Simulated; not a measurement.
# Sn5Ti10, a composed functional: a self-consistent calculation at fixed positions

Program: an electronic-structure code (development build), plane waves with its own PAW datasets. The cell is a crystal's, with a point defect. It was generated, and needn't be a real material.

## Input

Lengths are in Å, energies in eV and positions fractional. Keys for the starting density, mixing and convergence are left out.

```yaml
crystal:
  lattice:
    - [8.068805, 0.001107, 0.00547]
    - [-4.033444, 6.993885, -0.015844]
    - [0.003706, -0.010257, 5.472527]
  atoms:
    - { symbol: Sn, position: [0.597941, 0.994693, 0.247435] }
    - { symbol: Sn, position: [0.612139, 0.599255, 0.746168] }
    - { symbol: Sn, position: [0.993691, 0.592699, 0.238502] }
    - { symbol: Sn, position: [0.38806, 0.007001, 0.760365] }
    - { symbol: Sn, position: [0.996362, 0.392575, 0.746039] }
    - { symbol: Ti, position: [0.353931, 0.678516, 0.981806] }
    - { symbol: Ti, position: [0.672388, 0.323268, 0.503007] }
    - { symbol: Ti, position: [0.66964, 0.340738, 0.011129] }
    - { symbol: Ti, position: [0.336396, 0.670181, 0.4892] }
    - { symbol: Ti, position: [0.241762, 0.003312, 0.25992] }
    - { symbol: Ti, position: [0.218101, 0.230479, 0.739128] }
    - { symbol: Ti, position: [0.004154, 0.228536, 0.251926] }
    - { symbol: Ti, position: [0.767251, 0.013733, 0.736058] }
    - { symbol: Ti, position: [0.795692, 0.783811, 0.25811] }
    - { symbol: Ti, position: [0.003529, 0.757835, 0.758968] }
kpoints:
  mp_grid: { grid: [3, 3, 4], shift: [0.5, 0.0, 0.5] }
magnetization:
  spin_polarized: false
scf:
  occupations: { method: fermi_dirac }
  lower_state_search: "off"
hamiltonian:
  pseudopotentials: { kind: paw }
  xc: { exchange: { b88: 0.31, rpbe: 0.69 }, correlation: pbe }
basis:
  ecutwfc: 420
```

## Result

- Free energy: -55227.2128 eV per cell, -3681.8142 eV per atom (its zero depends on the PAW datasets)
- Energy extrapolated to zero smearing: -55226.8873 eV per cell
- Valence electrons: 190
- k-points at the start of the run: 18
- Spin: not polarised

Electrons near each atom are the smooth valence density's integral over a sphere (radii in Å: Sn 1.40, Ti 1.40). The spheres may overlap, only waves up to 11 Å⁻¹ are summed, and the values aren't ionic charges.

| Atom | Electrons |
|---|---|
| Sn 1 | 12.59 |
| Sn 2 | 12.52 |
| Sn 3 | 12.58 |
| Sn 4 | 12.58 |
| Sn 5 | 12.61 |
| Ti 6 | 10.89 |
| Ti 7 | 10.95 |
| Ti 8 | 10.94 |
| Ti 9 | 10.86 |
| Ti 10 | 10.61 |
| Ti 11 | 10.63 |
| Ti 12 | 10.60 |
| Ti 13 | 10.70 |
| Ti 14 | 10.64 |
| Ti 15 | 10.72 |

Long-wave Fourier components of the smooth valence density, as its integral over the cell times exp(-iG·r), in electrons:

| h k l | d, Å | Re | Im |
|---|---|---|---|
| 0 1 0 | 6.994 | 1.25 | 5.40 |
| 1 0 0 | 6.990 | 1.80 | 8.37 |
| 1 -1 0 | 6.989 | -23.9 | -1.04 |
| 0 0 1 | 5.473 | -1.14 | 11.5 |
| 0 1 -1 | 4.318 | -7.93 | 11.5 |
| 1 -1 1 | 4.315 | -1.43 | 7.43 |
| 1 0 -1 | 4.311 | -7.27 | 7.65 |
| 1 0 1 | 4.308 | 5.49 | -7.76 |
| 1 -1 -1 | 4.302 | -0.52 | -11.8 |
| 0 1 1 | 4.302 | 5.22 | -7.49 |
| 1 1 0 | 4.038 | -7.51 | -12.9 |
| 1 -2 0 | 4.037 | 2.39 | -4.75 |
| 2 -1 0 | 4.034 | 6.01 | 4.02 |
| 0 2 0 | 3.497 | -6.02 | -9.42 |

This state isn't known to be the ground state.
